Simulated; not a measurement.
# CdTiO3, PBE: a self-consistent calculation at fixed positions

Program: an electronic-structure code (development build), plane waves with its own PAW datasets. The cell is strained, with displaced atoms. It was generated, and needn't be a real material.

## Input

Lengths are in Å, energies in eV and positions fractional. Keys for the starting density, mixing and convergence are left out.

```yaml
crystal:
  lattice:
    - [3.642607, -0.075607, 0.100373]
    - [-0.075607, 3.769377, -0.00528]
    - [0.100373, -0.00528, 3.699926]
  atoms:
    - { symbol: Cd, position: [0.981886, 0.01981, 0.0375] }
    - { symbol: Ti, position: [0.509685, 0.514067, 0.478139] }
    - { symbol: O, position: [0.008233, 0.937904, 0.503323] }
    - { symbol: O, position: [0.435326, 0.032783, 0.963586] }
    - { symbol: O, position: [0.990403, 0.491169, 0.0512] }
kpoints:
  mp_grid: { grid: [5, 5, 5], shift: [0.5, 0.0, 0.0] }
magnetization:
  spin_polarized: false
scf:
  occupations: { method: fermi_dirac }
  lower_state_search: "off"
hamiltonian:
  pseudopotentials: { kind: paw }
  xc: pbe
basis:
  ecutwfc: 420
```

## Result

- Free energy: -12446.0603 eV per cell, -2489.2121 eV per atom (its zero depends on the PAW datasets)
- Energy extrapolated to zero smearing: -12445.9724 eV per cell
- Valence electrons: 50
- k-points at the start of the run: 63
- Spin: not polarised

Electrons near each atom are the smooth valence density's integral over a sphere (radii in Å: Cd 1.40, Ti 1.40, O 0.95). The spheres may overlap, only waves up to 11 Å⁻¹ are summed, and the values aren't ionic charges.

| Atom | Electrons |
|---|---|
| Cd 1 | 21.50 |
| Ti 2 | 10.43 |
| O 3 | 5.85 |
| O 4 | 5.94 |
| O 5 | 5.84 |

Long-wave Fourier components of the smooth valence density, as the integral over the cell of the density times exp(-iG·r), in electrons:

| h k l | d, Å | Re | Im |
|---|---|---|---|
| 0 1 0 | 3.767 | 11.3 | -0.50 |
| 0 0 1 | 3.696 | 11.1 | -5.00 |
| 1 0 0 | 3.636 | 12.0 | 0.33 |
| 1 -1 0 | 2.671 | 14.7 | -1.08 |
| 1 0 1 | 2.666 | 15.2 | -4.18 |
| 0 1 -1 | 2.640 | 14.6 | -5.06 |
| 0 1 1 | 2.637 | 14.2 | -4.27 |
| 1 1 0 | 2.565 | 14.0 | -0.97 |
| 1 0 -1 | 2.524 | 13.0 | 3.71 |
| 1 -1 1 | 2.208 | -3.68 | -0.82 |
| 1 1 1 | 2.145 | -4.99 | -4.11 |
| 1 -1 -1 | 2.124 | -5.53 | 4.17 |
| 1 1 -1 | 2.071 | -4.50 | 1.25 |
| 0 2 0 | 1.883 | 20.1 | -1.77 |

This state isn't known to be the ground state.
